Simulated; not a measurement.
# Sb3Tl2Bi, r2SCAN: a self-consistent calculation at fixed positions

Program: an electronic-structure code (development build), plane waves with its own PAW datasets. The cell is a known structure type with other elements put in, then strained and with its atoms displaced. It was generated, and needn't be a real material.

## Input

Lengths are in Å, energies in eV and positions fractional. Keys for the starting density, mixing and convergence are left out.

```yaml
crystal:
  lattice:
    - [4.344854, 0.001135, -0.003274]
    - [0.001135, 4.41037, -0.045279]
    - [-0.007212, -0.099753, 9.603301]
  atoms:
    - { symbol: Sb, position: [0.015513, 0.509591, 0.37828] }
    - { symbol: Sb, position: [0.487702, 0.979941, 0.61155] }
    - { symbol: Tl, position: [0.982185, 0.507194, 0.72917] }
    - { symbol: Tl, position: [0.484537, 0.005955, 0.266086] }
    - { symbol: Sb, position: [0.508284, 0.499316, 0.005586] }
    - { symbol: Bi, position: [0.006179, 0.981905, 0.988914] }
kpoints:
  mp_grid: { grid: [4, 4, 2], shift: [0.0, 0.0, 0.0] }
magnetization:
  spin_polarized: false
scf:
  occupations: { method: fermi_dirac }
  lower_state_search: "off"
hamiltonian:
  pseudopotentials: { kind: paw }
  xc: r2scan
basis:
  ecutwfc: 500
```

## Result

- Free energy: -54823.4094 eV per cell, -9137.2349 eV per atom (its zero depends on the PAW datasets)
- Energy extrapolated to zero smearing: -54823.3137 eV per cell
- Valence electrons: 86
- k-points at the start of the run: 20
- Spin: not polarised

Electrons near each atom are the smooth valence density's integral over a sphere (radii in Å: Sb 1.40, Tl 1.40, Bi 1.40). The spheres may overlap, only waves up to 11 Å⁻¹ are summed, and the values aren't ionic charges.

| Atom | Electrons |
|---|---|
| Sb 1 | 12.88 |
| Sb 2 | 12.87 |
| Tl 3 | 11.27 |
| Tl 4 | 11.27 |
| Sb 5 | 13.04 |
| Bi 6 | 12.80 |

Long-wave Fourier components of the smooth valence density, as its integral over the cell times exp(-iG·r), in electrons:

| h k l | d, Å | Re | Im |
|---|---|---|---|
| 0 0 1 | 9.602 | 4.22 | -0.24 |
| 0 0 2 | 4.801 | 6.26 | 0.33 |
| 0 1 0 | 4.410 | -0.75 | 3.37 |
| 1 0 0 | 4.345 | -0.65 | -1.66 |
| 0 1 -1 | 4.039 | 0.31 | 1.79 |
| 0 1 1 | 3.976 | -2.16 | -2.60 |
| 1 0 -1 | 3.961 | 1.45 | -2.70 |
| 1 0 1 | 3.956 | -2.47 | 5.74 |
| 0 1 -2 | 3.282 | -0.53 | 14.4 |
| 1 0 -2 | 3.224 | -2.66 | -17.0 |
| 1 0 2 | 3.219 | -1.39 | 16.8 |
| 0 1 2 | 3.215 | 0.65 | -12.1 |
| 0 0 3 | 3.201 | 33.4 | 2.03 |
| 1 1 0 | 3.096 | -14.9 | -1.13 |

This state isn't known to be the ground state.
